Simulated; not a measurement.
# CaS, PBE: a self-consistent calculation at fixed positions

Program: an electronic-structure code (development build), plane waves with its own PAW datasets. The cell matches entry 1011236 of the Crystallography Open Database, at 0.987 times its volume per atom.

## Input

Lengths are in Å, energies in eV and positions fractional. Keys for the starting density, mixing and convergence are left out.

```yaml
crystal:
  lattice:
    - [0.0, 2.830265, 2.830265]
    - [2.830265, 0.0, 2.830265]
    - [2.830265, 2.830265, 0.0]
  atoms:
    - { symbol: Ca, position: [0.0, 0.0, 0.0] }
    - { symbol: S, position: [0.5, 0.5, 0.5] }
kpoints:
  mp_grid: { grid: [6, 6, 6], shift: [0.0, 0.0, 0.0] }
magnetization:
  spin_polarized: false
scf:
  occupations: { method: fermi_dirac }
  lower_state_search: "off"
hamiltonian:
  pseudopotentials: { kind: paw }
  xc: pbe
basis:
  ecutwfc: 420
```

## Result

- Free energy: -2723.2554 eV per cell, -1361.6277 eV per atom (its zero depends on the PAW datasets)
- Energy extrapolated to zero smearing: -2723.2554 eV per cell
- Valence electrons: 16
- k-points at the start of the run: 16
- Spin: not polarised

Electrons near each atom are the smooth valence density's integral over a sphere (radii in Å: Ca 1.40, S 1.32). The spheres may overlap, only waves up to 11 Å⁻¹ are summed, and the values aren't ionic charges.

| Atom | Electrons |
|---|---|
| Ca 1 | 8.48 |
| S 2 | 5.41 |

Long-wave Fourier components of the smooth valence density, as its integral over the cell times exp(-iG·r), in electrons:

| h k l | d, Å | Re | Im |
|---|---|---|---|
| 0 0 1 | 3.268 | 2.90 | 0.00 |
| 0 1 0 | 3.268 | 2.90 | 0.00 |
| 1 0 0 | 3.268 | 2.90 | 0.00 |
| 1 1 1 | 3.268 | 2.90 | 0.00 |
| 0 1 1 | 2.830 | 7.78 | 0.00 |
| 1 0 1 | 2.830 | 7.78 | 0.00 |
| 1 1 0 | 2.830 | 7.78 | 0.00 |
| 0 1 -1 | 2.001 | 4.36 | 0.00 |
| 1 0 -1 | 2.001 | 4.36 | 0.00 |
| 1 1 2 | 2.001 | 4.36 | 0.00 |
| 1 2 1 | 2.001 | 4.36 | 0.00 |
| 1 -1 0 | 2.001 | 4.36 | 0.00 |
| 2 1 1 | 2.001 | 4.36 | 0.00 |
| 1 1 -1 | 1.707 | 2.51 | 0.00 |

This state isn't known to be the ground state.
